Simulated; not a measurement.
# Zr10Au2P4, PBE: a self-consistent calculation at fixed positions

Program: an electronic-structure code (development build), plane waves with its own PAW datasets. The cell is a known structure type with other elements put in, then strained and with its atoms displaced. It was generated, and needn't be a real material.

## Input

Lengths are in Å, energies in eV and positions fractional. Keys for the starting density, mixing and convergence are left out.

```yaml
crystal:
  lattice:
    - [4.789702, -0.075983, -0.100909]
    - [-2.460654, 4.071492, 0.084784]
    - [-0.335098, 0.131635, 15.986273]
  atoms:
    - { symbol: Zr, position: [0.339506, 0.684517, 0.549768] }
    - { symbol: Zr, position: [0.679967, 0.338489, 0.047586] }
    - { symbol: Zr, position: [0.313692, 0.647267, 0.952506] }
    - { symbol: Zr, position: [0.665827, 0.328768, 0.449405] }
    - { symbol: Zr, position: [0.992907, 0.989043, 0.148006] }
    - { symbol: Zr, position: [0.998175, 0.990125, 0.648081] }
    - { symbol: Zr, position: [0.995849, 0.995657, 0.353784] }
    - { symbol: Zr, position: [0.002529, 0.007836, 0.854478] }
    - { symbol: Zr, position: [0.320013, 0.663162, 0.750449] }
    - { symbol: Zr, position: [0.671594, 0.33563, 0.247928] }
    - { symbol: Au, position: [0.344236, 0.661781, 0.248941] }
    - { symbol: Au, position: [0.649343, 0.335765, 0.751011] }
    - { symbol: P, position: [0.327208, 0.662445, 0.381709] }
    - { symbol: P, position: [0.673669, 0.337671, 0.877976] }
    - { symbol: P, position: [0.335087, 0.679266, 0.124086] }
    - { symbol: P, position: [0.676578, 0.352699, 0.627886] }
kpoints:
  mp_grid: { grid: [5, 5, 2], shift: [0.5, 0.0, 0.5] }
magnetization:
  spin_polarized: false
scf:
  occupations: { method: methfessel_paxton, width: 0.0115 }
  lower_state_search: "off"
hamiltonian:
  pseudopotentials: { kind: paw }
  xc: pbe
basis:
  ecutwfc: 420
```

## Result

- Free energy: -71160.3352 eV per cell, -4447.5210 eV per atom (its zero depends on the PAW datasets)
- Energy extrapolated to zero smearing: -71160.3353 eV per cell
- Valence electrons: 178
- k-points at the start of the run: 25
- Spin: not polarised

Electrons near each atom are the smooth valence density's integral over a sphere (radii in Å: Zr 1.40, Au 1.40, P 1.39). The spheres may overlap, only waves up to 11 Å⁻¹ are summed, and the values aren't ionic charges.

| Atom | Electrons |
|---|---|
| Zr 1 | 10.09 |
| Zr 2 | 10.10 |
| Zr 3 | 10.11 |
| Zr 4 | 10.10 |
| Zr 5 | 10.15 |
| Zr 6 | 10.16 |
| Zr 7 | 10.13 |
| Zr 8 | 10.14 |
| Zr 9 | 10.22 |
| Zr 10 | 10.22 |
| Au 11 | 18.78 |
| Au 12 | 18.92 |
| P 13 | 5.15 |
| P 14 | 5.43 |
| P 15 | 5.54 |
| P 16 | 5.62 |

Long-wave Fourier components of the smooth valence density, as its integral over the cell times exp(-iG·r), in electrons:

| h k l | d, Å | Re | Im |
|---|---|---|---|
| 0 0 1 | 15.974 | 0.59 | 0.07 |
| 0 0 2 | 7.987 | -32.9 | -0.01 |
| 0 0 3 | 5.325 | -0.28 | -0.34 |
| 1 -1 0 | 4.173 | -11.1 | -0.89 |
| 1 -1 -1 | 4.082 | -11.7 | 0.33 |
| 1 0 0 | 4.059 | -11.9 | 0.13 |
| 0 1 0 | 4.032 | -13.2 | 0.93 |
| 1 -1 1 | 3.994 | 11.4 | 0.69 |
| 0 0 4 | 3.994 | 16.6 | 1.98 |
| 1 0 -1 | 3.960 | 8.69 | -0.10 |
| 0 1 1 | 3.924 | 8.08 | -1.43 |
| 1 0 1 | 3.908 | -5.91 | -0.05 |
| 0 1 -1 | 3.894 | -11.5 | -0.94 |
| 1 -1 -2 | 3.768 | -1.79 | 0.20 |

This state isn't known to be the ground state.
